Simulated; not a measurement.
# LiPt, LDA: a self-consistent calculation at fixed positions

Program: an electronic-structure code (development build), plane waves with its own PAW datasets. The cell matches entry 1523302 of the Crystallography Open Database, at 1.025 times its volume per atom.

## Input

Lengths are in Å, energies in eV and positions fractional. Keys for the starting density, mixing and convergence are left out.

```yaml
crystal:
  lattice:
    - [2.75016723, 0.0, 0.0]
    - [-1.37508362, 2.38171741, 0.0]
    - [0.0, 0.0, 4.26033971]
  atoms:
    - { symbol: Li, position: [0.3333, 0.6667, 0.5] }
    - { symbol: Pt, position: [0.0, 0.0, 0.0] }
kpoints:
  mp_grid: { grid: [7, 7, 4], shift: [0.0, 0.0, 0.0] }
magnetization:
  spin_polarized: false
scf:
  occupations: { method: tetrahedron }
  lower_state_search: "off"
hamiltonian:
  pseudopotentials: { kind: paw }
  xc: lda
basis:
  ecutwfc: 420
```

## Result

- Free energy: -12447.7835 eV per cell, -6223.8917 eV per atom (its zero depends on the PAW datasets)
- Valence electrons: 21
- k-points at the start of the run: 48
- Spin: not polarised

Electrons near each atom are the smooth valence density's integral over a sphere (radii in Å: Li 1.40, Pt 1.40). The spheres may overlap, only waves up to 11 Å⁻¹ are summed, and the values aren't ionic charges.

| Atom | Electrons |
|---|---|
| Li 1 | 3.06 |
| Pt 2 | 17.04 |

Long-wave Fourier components of the smooth valence density, as its integral over the cell times exp(-iG·r), in electrons:

| h k l | d, Å | Re | Im |
|---|---|---|---|
| 0 0 1 | 4.260 | 11.6 | 0.00 |
| 1 0 0 | 2.382 | 7.50 | -1.44 |
| 0 1 0 | 2.382 | 7.50 | 1.44 |
| 1 -1 0 | 2.382 | 7.50 | 1.44 |
| 0 0 2 | 2.130 | 8.38 | 0.00 |
| 1 0 1 | 2.079 | 7.55 | 1.32 |
| 1 0 -1 | 2.079 | 7.55 | 1.32 |
| 0 1 1 | 2.079 | 7.55 | -1.32 |
| 0 1 -1 | 2.079 | 7.55 | -1.32 |
| 1 -1 1 | 2.079 | 7.55 | -1.32 |
| 1 -1 -1 | 2.079 | 7.55 | -1.32 |
| 1 0 2 | 1.588 | 3.22 | -1.11 |
| 1 0 -2 | 1.588 | 3.22 | -1.11 |
| 0 1 2 | 1.588 | 3.22 | 1.11 |

This state isn't known to be the ground state.
